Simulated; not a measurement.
# N2Zn2Li2, PBE: a self-consistent calculation at fixed positions

Program: an electronic-structure code (development build), plane waves with its own PAW datasets. The cell is a slab in vacuum. It was generated, and needn't be a real material.

## Input

Lengths are in Å, energies in eV and positions fractional. Keys for the starting density, mixing and convergence are left out.

```yaml
crystal:
  lattice:
    - [3.655388, 0.0, 0.0]
    - [-0.128281, 3.419074, 0.0]
    - [0.0, 0.0, 14.260367]
  atoms:
    - { symbol: "N", position: [0.699639, 0.628879, 0.127621] }
    - { symbol: "N", position: [0.191911, 0.144484, 0.276499] }
    - { symbol: Zn, position: [0.10898, 0.627838, 0.036691] }
    - { symbol: Zn, position: [0.699768, 0.153697, 0.211964] }
    - { symbol: Li, position: [0.591352, 0.131446, 0.038702] }
    - { symbol: Li, position: [0.165847, 0.668862, 0.21373] }
kpoints:
  mp_grid: { grid: [5, 5, 1], shift: [0.5, 0.0, 0.0] }
magnetization:
  spin_polarized: false
scf:
  occupations: { method: fermi_dirac }
  lower_state_search: "off"
hamiltonian:
  pseudopotentials: { kind: paw }
  xc: pbe
basis:
  ecutwfc: 420
```

## Result

- Free energy: -7812.4784 eV per cell, -1302.0797 eV per atom (its zero depends on the PAW datasets)
- Energy extrapolated to zero smearing: -7812.3852 eV per cell
- Valence electrons: 40
- k-points at the start of the run: 13
- Spin: not polarised

Electrons near each atom are the smooth valence density's integral over a sphere (radii in Å: N 1.02, Zn 1.40, Li 1.40). The spheres may overlap, only waves up to 11 Å⁻¹ are summed, and the values aren't ionic charges.

| Atom | Electrons |
|---|---|
| N 1 | 4.76 |
| N 2 | 4.57 |
| Zn 3 | 11.31 |
| Zn 4 | 11.75 |
| Li 5 | 3.10 |
| Li 6 | 3.85 |

Long-wave Fourier components of the smooth valence density, as its integral over the cell times exp(-iG·r), in electrons:

| h k l | d, Å | Re | Im |
|---|---|---|---|
| 0 0 1 | 14.260 | 20.2 | -26.1 |
| 0 0 2 | 7.130 | -4.57 | -15.6 |
| 0 0 3 | 4.753 | 0.26 | 2.22 |
| 1 0 0 | 3.653 | 3.82 | 2.23 |
| 0 0 4 | 3.565 | 12.3 | -2.01 |
| 1 0 1 | 3.539 | 8.44 | 0.26 |
| 1 0 -1 | 3.539 | -0.98 | 0.16 |
| 0 1 0 | 3.419 | -1.09 | -0.80 |
| 0 1 1 | 3.325 | -11.1 | 2.58 |
| 0 1 -1 | 3.325 | -0.69 | 9.10 |
| 1 0 2 | 3.251 | 10.7 | -6.66 |
| 1 0 -2 | 3.251 | -0.79 | -6.96 |
| 0 1 2 | 3.083 | -6.62 | 14.8 |
| 0 1 -2 | 3.083 | -12.6 | 8.22 |

This state isn't known to be the ground state.
